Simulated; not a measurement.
# CoBaO3, a composed functional: a self-consistent calculation at fixed positions

Program: an electronic-structure code (development build), plane waves with its own PAW datasets. The cell is a known structure type with other elements put in, at an estimated volume. It was generated, and needn't be a real material.

## Input

Lengths are in Å, energies in eV and positions fractional. Keys for the starting density, mixing and convergence are left out.

```yaml
crystal:
  lattice:
    - [3.892262, 0.0, 0.0]
    - [0.0, 3.892262, 0.0]
    - [0.0, 0.0, 3.892262]
  atoms:
    - { symbol: Co, position: [0.0, 0.0, 0.0], spin: 3.0 }
    - { symbol: Ba, position: [0.5, 0.5, 0.5], spin: 0.0 }
    - { symbol: O, position: [0.5, 0.0, 0.0], spin: 0.0 }
    - { symbol: O, position: [0.0, 0.5, 0.0], spin: 0.0 }
    - { symbol: O, position: [0.0, 0.0, 0.5], spin: 0.0 }
kpoints:
  mp_grid: { grid: [5, 5, 5], shift: [0, 0, 0] }
magnetization:
  spin_polarized: true
scf:
  occupations: { method: fermi_dirac }
hamiltonian:
  pseudopotentials: { kind: paw }
  xc:
    exchange: pbe
    correlation: pbe
    exx: { coeff: 0.179, omega: 0.234 }
basis:
  ecutwfc: 420
```

## Result

- Free energy: -12779.7505 eV per cell, -2555.9501 eV per atom (its zero depends on the PAW datasets)
- Energy extrapolated to zero smearing: -12779.7337 eV per cell
- Valence electrons: 45
- k-points at the start of the run: 10
- Spin: collinear
- Total spin moment of the cell: about 2.9 μB

Electrons near each atom are the smooth valence density's integral over a sphere (radii in Å: Co 1.39, Ba 1.40, O 0.95). The spheres may overlap, only waves up to 11 Å⁻¹ are summed, and the values aren't ionic charges. The spin moments are the program's own, from other spheres that don't overlap.

| Atom | Electrons | Spin moment, μB |
|---|---|---|
| Co 1 | 17.32 | 2.46 |
| Ba 2 | 7.47 | 0.01 |
| O 3 | 5.67 | 0.15 |
| O 4 | 5.67 | 0.15 |
| O 5 | 5.67 | 0.00 |

Long-wave Fourier components of the smooth valence density, as the integral over the cell of the density times exp(-iG·r), in electrons:

| h k l | d, Å | Re | Im |
|---|---|---|---|
| 0 0 1 | 3.892 | 13.6 | 0.00 |
| 0 1 0 | 3.892 | 13.7 | 0.00 |
| 1 0 0 | 3.892 | 13.7 | 0.00 |
| 0 1 1 | 2.752 | 10.4 | 0.00 |
| 0 1 -1 | 2.752 | 10.4 | 0.00 |
| 1 0 1 | 2.752 | 10.4 | 0.00 |
| 1 0 -1 | 2.752 | 10.4 | 0.00 |
| 1 1 0 | 2.752 | 10.4 | 0.00 |
| 1 -1 0 | 2.752 | 10.3 | 0.00 |
| 1 1 1 | 2.247 | -1.73 | 0.00 |
| 1 1 -1 | 2.247 | -1.73 | 0.00 |
| 1 -1 1 | 2.247 | -1.77 | 0.00 |
| 1 -1 -1 | 2.247 | -1.77 | 0.00 |
| 0 0 2 | 1.946 | 18.7 | 0.00 |

This state isn't known to be the ground state. A hybrid can settle in a wrong state on a partly filled d or f shell, so these values are doubtful.
